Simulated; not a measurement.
# BaTiO3, HSE06: a self-consistent calculation at fixed positions

Program: an electronic-structure code (development build), plane waves with its own PAW datasets. The cell matches entry 9014743 of the Crystallography Open Database, at 0.982 times its volume per atom.

## Input

Lengths are in Å, energies in eV and positions fractional. Keys for the starting density, mixing and convergence are left out.

```yaml
crystal:
  lattice:
    - [3.9800103, 0.0, 0.0]
    - [0.01118371, 3.97999042, 0.0]
    - [0.01118371, 0.01115389, 3.97998048]
  atoms:
    - { symbol: Ba, position: [0.0, 0.0, 0.0], spin: 0.0 }
    - { symbol: Ti, position: [0.4872, 0.4872, 0.4872], spin: 1.0 }
    - { symbol: O, position: [0.5109, 0.5109, 0.0193], spin: 0.0 }
    - { symbol: O, position: [0.0193, 0.5109, 0.5109], spin: 0.0 }
    - { symbol: O, position: [0.5109, 0.0193, 0.5109], spin: 0.0 }
kpoints:
  mp_grid: { grid: [3, 3, 3], shift: [0, 0, 0] }
magnetization:
  spin_polarized: true
scf:
  occupations: { method: fermi_dirac, width: 0.0173 }
hamiltonian:
  pseudopotentials: { kind: paw }
  xc: hse06
basis:
  ecutwfc: 420
```

## Result

The hybrid ran on the mesh above. Its free energy and density were then corrected to a 5×5×5 mesh, by adding the change that a PBE run showed between the two meshes.

- Free energy: -10163.5013 eV per cell, -2032.7003 eV per atom (its zero depends on the PAW datasets)
- Valence electrons: 40
- k-points at the start of the run: 6
- Spin: collinear, with every site's spin moment under 0.01 μB

Electrons near each atom are the smooth valence density's integral over a sphere (radii in Å: Ba 1.40, Ti 1.40, O 0.95). The spheres may overlap, only waves up to 11 Å⁻¹ are summed, and the values aren't ionic charges.

| Atom | Electrons |
|---|---|
| Ba 1 | 7.44 |
| Ti 2 | 11.94 |
| O 3 | 5.77 |
| O 4 | 5.77 |
| O 5 | 5.77 |

Long-wave Fourier components of the smooth valence density, as its integral over the cell times exp(-iG·r), in electrons:

| h k l | d, Å | Re | Im |
|---|---|---|---|
| 0 1 0 | 3.980 | -8.48 | -0.63 |
| 1 0 0 | 3.980 | -8.48 | -0.63 |
| 0 0 1 | 3.980 | -8.48 | -0.63 |
| 0 1 1 | 2.818 | 5.45 | 2.19 |
| 1 0 1 | 2.818 | 5.45 | 2.19 |
| 1 1 0 | 2.818 | 5.45 | 2.19 |
| 1 -1 0 | 2.810 | 5.40 | 0.00 |
| 0 1 -1 | 2.810 | 5.40 | 0.00 |
| 1 0 -1 | 2.810 | 5.40 | 0.00 |
| 1 1 1 | 2.304 | 6.91 | -4.20 |
| 1 1 -1 | 2.296 | 7.04 | -1.41 |
| 1 -1 1 | 2.296 | 7.04 | -1.41 |
| 1 -1 -1 | 2.296 | 7.04 | 1.41 |
| 0 2 0 | 1.990 | 14.5 | -0.84 |

This state isn't known to be the ground state. A hybrid can settle in a wrong state on a partly filled d or f shell, so these values are doubtful.
